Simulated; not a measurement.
# Tl2Mg2Ba, r2SCAN: a self-consistent calculation at fixed positions

Program: an electronic-structure code (development build), plane waves with its own PAW datasets. The cell is a known structure type with other elements put in, at an estimated volume. It was generated, and needn't be a real material.

## Input

Lengths are in Å, energies in eV and positions fractional. Keys for the starting density, mixing and convergence are left out.

```yaml
crystal:
  lattice:
    - [2.391805, 4.142724, 0.0]
    - [-2.391805, 4.142724, 0.0]
    - [0.0, 0.0, 8.090797]
  atoms:
    - { symbol: Tl, position: [0.3333, 0.3334, 0.2641] }
    - { symbol: Tl, position: [0.6667, 0.6666, 0.7359] }
    - { symbol: Mg, position: [0.3333, 0.3334, 0.6274] }
    - { symbol: Mg, position: [0.6667, 0.6666, 0.3726] }
    - { symbol: Ba, position: [0.0, 0.0, 0.0] }
kpoints:
  mp_grid: { grid: [4, 4, 3], shift: [0.0, 0.0, 0.5] }
magnetization:
  spin_polarized: false
scf:
  occupations: { method: fermi_dirac, width: 0.0816 }
  lower_state_search: "off"
hamiltonian:
  pseudopotentials: { kind: paw }
  xc: r2scan
basis:
  ecutwfc: 500
```

## Result

- Free energy: -32735.1290 eV per cell, -6547.0258 eV per atom (its zero depends on the PAW datasets)
- Energy extrapolated to zero smearing: -32735.0853 eV per cell
- Valence electrons: 56
- k-points at the start of the run: 17
- Spin: not polarised

Electrons near each atom are the smooth valence density's integral over a sphere (radii in Å: Tl 1.40, Mg 1.40, Ba 1.40). The spheres may overlap, only waves up to 11 Å⁻¹ are summed, and the values aren't ionic charges.

| Atom | Electrons |
|---|---|
| Tl 1 | 11.41 |
| Tl 2 | 11.41 |
| Mg 3 | 8.86 |
| Mg 4 | 8.86 |
| Ba 5 | 7.35 |

Long-wave Fourier components of the smooth valence density, as its integral over the cell times exp(-iG·r), in electrons:

| h k l | d, Å | Re | Im |
|---|---|---|---|
| 0 0 1 | 8.091 | -6.78 | 0.00 |
| 0 1 0 | 4.143 | -11.8 | 0.00 |
| 1 0 0 | 4.143 | -11.8 | 0.00 |
| 1 1 0 | 4.143 | -11.8 | 0.00 |
| 0 0 2 | 4.045 | -13.0 | 0.00 |
| 0 1 1 | 3.688 | 5.78 | 0.00 |
| 0 1 -1 | 3.688 | 15.6 | 0.00 |
| 1 0 1 | 3.688 | 5.78 | 0.00 |
| 1 0 -1 | 3.688 | 15.6 | 0.00 |
| 1 1 1 | 3.688 | 15.6 | 0.00 |
| 1 1 -1 | 3.688 | 5.78 | 0.00 |
| 0 1 2 | 2.894 | -0.05 | 0.00 |
| 0 1 -2 | 2.894 | 19.9 | 0.00 |
| 1 0 2 | 2.894 | -0.06 | 0.00 |

This state isn't known to be the ground state.
